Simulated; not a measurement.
# Si2Ba2Lu2, r2SCAN: a self-consistent calculation at fixed positions

Program: an electronic-structure code (development build), plane waves with its own PAW datasets. The cell is a known structure type with other elements put in, at an estimated volume. It was generated, and needn't be a real material.

## Input

Lengths are in Å, energies in eV and positions fractional. Keys for the starting density, mixing and convergence are left out.

```yaml
crystal:
  lattice:
    - [2.322644, 4.022933, 0.0]
    - [-2.322644, 4.022933, 0.0]
    - [0.0, 0.0, 7.918362]
  atoms:
    - { symbol: Si, position: [0.3333, 0.3334, 0.75] }
    - { symbol: Si, position: [0.6666, 0.6667, 0.25] }
    - { symbol: Ba, position: [0.3333, 0.3334, 0.25] }
    - { symbol: Ba, position: [0.6666, 0.6667, 0.75] }
    - { symbol: Lu, position: [0.0, 0.0, 0.0] }
    - { symbol: Lu, position: [0.0, 0.0, 0.5] }
kpoints:
  mp_grid: { grid: [5, 5, 3], shift: [0.0, 0.0, 0.0] }
magnetization:
  spin_polarized: false
scf:
  occupations: { method: gaussian, width: 0.2016 }
  lower_state_search: "off"
hamiltonian:
  pseudopotentials: { kind: paw }
  xc: r2scan
basis:
  ecutwfc: 500
```

## Result

- Free energy: -42690.7192 eV per cell, -7115.1199 eV per atom (its zero depends on the PAW datasets)
- Energy extrapolated to zero smearing: -42690.6766 eV per cell
- Valence electrons: 78
- k-points at the start of the run: 18
- Spin: not polarised

Electrons near each atom are the smooth valence density's integral over a sphere (radii in Å: Si 1.40, Ba 1.40, Lu 1.40). The spheres may overlap, only waves up to 11 Å⁻¹ are summed, and the values aren't ionic charges.

| Atom | Electrons |
|---|---|
| Si 1 | 3.43 |
| Si 2 | 3.43 |
| Ba 3 | 7.76 |
| Ba 4 | 7.76 |
| Lu 5 | 22.78 |
| Lu 6 | 22.78 |

Long-wave Fourier components of the smooth valence density, as its integral over the cell times exp(-iG·r), in electrons:

| h k l | d, Å | Re | Im |
|---|---|---|---|
| 0 1 0 | 4.023 | 32.1 | 0.00 |
| 1 0 0 | 4.023 | 32.1 | 0.00 |
| 1 1 0 | 4.023 | 32.1 | 0.00 |
| 0 0 2 | 3.959 | 24.4 | 0.00 |
| 0 1 1 | 3.587 | -4.91 | 0.00 |
| 0 1 -1 | 3.587 | 4.91 | 0.00 |
| 1 0 1 | 3.587 | -4.91 | 0.00 |
| 1 0 -1 | 3.587 | 4.91 | 0.00 |
| 1 1 1 | 3.587 | 4.91 | 0.00 |
| 1 1 -1 | 3.587 | -4.91 | 0.00 |
| 0 1 2 | 2.822 | 36.8 | 0.00 |
| 0 1 -2 | 2.822 | 36.8 | 0.00 |
| 1 0 2 | 2.822 | 36.8 | 0.00 |
| 1 0 -2 | 2.822 | 36.8 | 0.00 |

This state isn't known to be the ground state.
